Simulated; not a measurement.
# ReBr6K2, PBE: a self-consistent calculation at fixed positions

Program: an electronic-structure code (development build), plane waves with its own PAW datasets. The cell is a slab in vacuum. It was generated, and needn't be a real material.

## Input

Lengths are in Å, energies in eV and positions fractional. Keys for the starting density, mixing and convergence are left out.

```yaml
crystal:
  lattice:
    - [7.542298, 0.0, 0.0]
    - [3.957022, -6.420259, 0.0]
    - [0.0, 0.0, 19.14877925]
  atoms:
    - { symbol: Re, position: [0.302973, 0.296923, 0.62170619] }
    - { symbol: Br, position: [0.28409, 0.800098, 0.37984215] }
    - { symbol: Br, position: [0.800898, 0.281705, 0.37930926] }
    - { symbol: Br, position: [0.989937, 0.450438, 0.54796327] }
    - { symbol: Br, position: [0.456645, 0.981224, 0.54311097] }
    - { symbol: Br, position: [0.453552, 0.452664, 0.5458812] }
    - { symbol: Br, position: [0.805687, 0.80604, 0.37829381] }
    - { symbol: K, position: [0.296047, 0.292333, 0.38084417] }
    - { symbol: K, position: [0.958315, 0.960521, 0.54376304] }
kpoints:
  mp_grid: { grid: [3, 3, 1], shift: [0.0, 0.0, 0.0] }
magnetization:
  spin_polarized: false
scf:
  occupations: { method: fermi_dirac }
hamiltonian:
  pseudopotentials: { kind: paw }
  xc: pbe
basis:
  ecutwfc: 420
efield:
  axis: 3
  dipole_correction: true
```

## Result

- Free energy: -30643.8594 eV per cell, -3404.8733 eV per atom (its zero depends on the PAW datasets)
- Energy extrapolated to zero smearing: -30643.6250 eV per cell
- Valence electrons: 75
- k-points at the start of the run: 5
- Spin: not polarised

Electrons near each atom are the smooth valence density's integral over a sphere (radii in Å: Re 1.40, Br 1.40, K 1.40). The spheres may overlap, only waves up to 11 Å⁻¹ are summed, and the values aren't ionic charges.

| Atom | Electrons |
|---|---|
| Re 1 | 13.37 |
| Br 2 | 5.86 |
| Br 3 | 5.86 |
| Br 4 | 6.06 |
| Br 5 | 6.02 |
| Br 6 | 6.04 |
| Br 7 | 5.88 |
| K 8 | 7.77 |
| K 9 | 7.77 |

Long-wave Fourier components of the smooth valence density, as the integral over the cell of the density times exp(-iG·r), in electrons:

| h k l | d, Å | Re | Im |
|---|---|---|---|
| 0 0 1 | 19.149 | -60.2 | -1.95 |
| 0 0 2 | 9.574 | 25.5 | -0.95 |
| 1 1 0 | 6.585 | -10.6 | 12.0 |
| 1 0 0 | 6.421 | -1.89 | -14.8 |
| 0 1 0 | 6.420 | -1.10 | -15.0 |
| 0 0 3 | 6.383 | 8.05 | 9.09 |
| 1 1 1 | 6.227 | 2.83 | -15.9 |
| 1 1 -1 | 6.227 | 11.9 | -2.51 |
| 1 0 1 | 6.088 | 8.33 | 8.19 |
| 1 0 -1 | 6.088 | -6.50 | 13.6 |
| 0 1 1 | 6.087 | 7.74 | 8.18 |
| 0 1 -1 | 6.087 | -7.29 | 13.9 |
| 1 1 2 | 5.426 | 6.65 | 11.5 |
| 1 1 -2 | 5.426 | -6.35 | -6.19 |

This state isn't known to be the ground state.
